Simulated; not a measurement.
# Ru2PrGe2, PBE: a self-consistent calculation at fixed positions

Program: an electronic-structure code (development build), plane waves with its own PAW datasets. The cell is strained, with displaced atoms. It was generated, and needn't be a real material.

## Input

Lengths are in Å, energies in eV and positions fractional. Keys for the starting density, mixing and convergence are left out.

```yaml
crystal:
  lattice:
    - [-0.047867, 4.205027, 0.045347]
    - [4.197893, -0.047867, 0.005225]
    - [2.068871, 2.025276, -4.894543]
  atoms:
    - { symbol: Ru, position: [0.807303, 0.226766, 0.497642], spin: 2.0 }
    - { symbol: Ru, position: [0.162873, 0.739599, 0.500396], spin: 2.0 }
    - { symbol: Pr, position: [0.020574, 0.042188, 0.006744], spin: 2.0 }
    - { symbol: Ge, position: [0.367552, 0.353757, 0.252693] }
    - { symbol: Ge, position: [0.619018, 0.653156, 0.742998] }
kpoints:
  mp_grid: { grid: [5, 5, 4], shift: [0.0, 0.5, 0.5] }
magnetization:
  spin_polarized: true
scf:
  occupations: { method: gaussian, width: 0.163 }
hamiltonian:
  pseudopotentials: { kind: paw }
  xc: pbe
basis:
  ecutwfc: 420
```

## Result

- Free energy: -27282.8635 eV per cell, -5456.5727 eV per atom (its zero depends on the PAW datasets)
- Energy extrapolated to zero smearing: -27282.8123 eV per cell
- Valence electrons: 73
- k-points at the start of the run: 50
- Spin: collinear
- Total spin moment of the cell: about 2.1 μB

Electrons near each atom are the smooth valence density's integral over a sphere (radii in Å: Ru 1.40, Pr 1.40, Ge 1.40). The spheres may overlap, only waves up to 11 Å⁻¹ are summed, and the values aren't ionic charges. The spin moments are the program's own, from other spheres that don't overlap.

| Atom | Electrons | Spin moment, μB |
|---|---|---|
| Ru 1 | 15.63 | -0.04 |
| Ru 2 | 15.62 | -0.03 |
| Pr 3 | 10.50 | 1.98 |
| Ge 4 | 13.68 | 0.00 |
| Ge 5 | 13.80 | 0.00 |

Long-wave Fourier components of the smooth valence density, as its integral over the cell times exp(-iG·r), in electrons:

| h k l | d, Å | Re | Im |
|---|---|---|---|
| 0 0 1 | 4.919 | -17.8 | -0.57 |
| 1 0 0 | 3.896 | 2.43 | -0.69 |
| 0 1 0 | 3.864 | -4.66 | -1.64 |
| 0 1 1 | 3.856 | -11.3 | -2.32 |
| 1 0 1 | 3.836 | -17.7 | -3.17 |
| 1 -1 0 | 3.005 | 7.62 | 2.21 |
| 1 1 1 | 2.937 | 6.76 | -5.27 |
| 1 0 -1 | 2.613 | 9.98 | -0.69 |
| 0 1 -1 | 2.588 | 18.4 | -1.55 |
| 0 1 2 | 2.580 | 16.3 | -1.34 |
| 1 -1 -1 | 2.579 | 20.9 | 0.62 |
| 1 0 2 | 2.559 | 24.2 | 0.72 |
| 1 -1 1 | 2.549 | 15.5 | 0.06 |
| 1 1 0 | 2.541 | 15.7 | 1.27 |

This state isn't known to be the ground state. An open f shell has many self-consistent states, and a run often ends in a higher one.
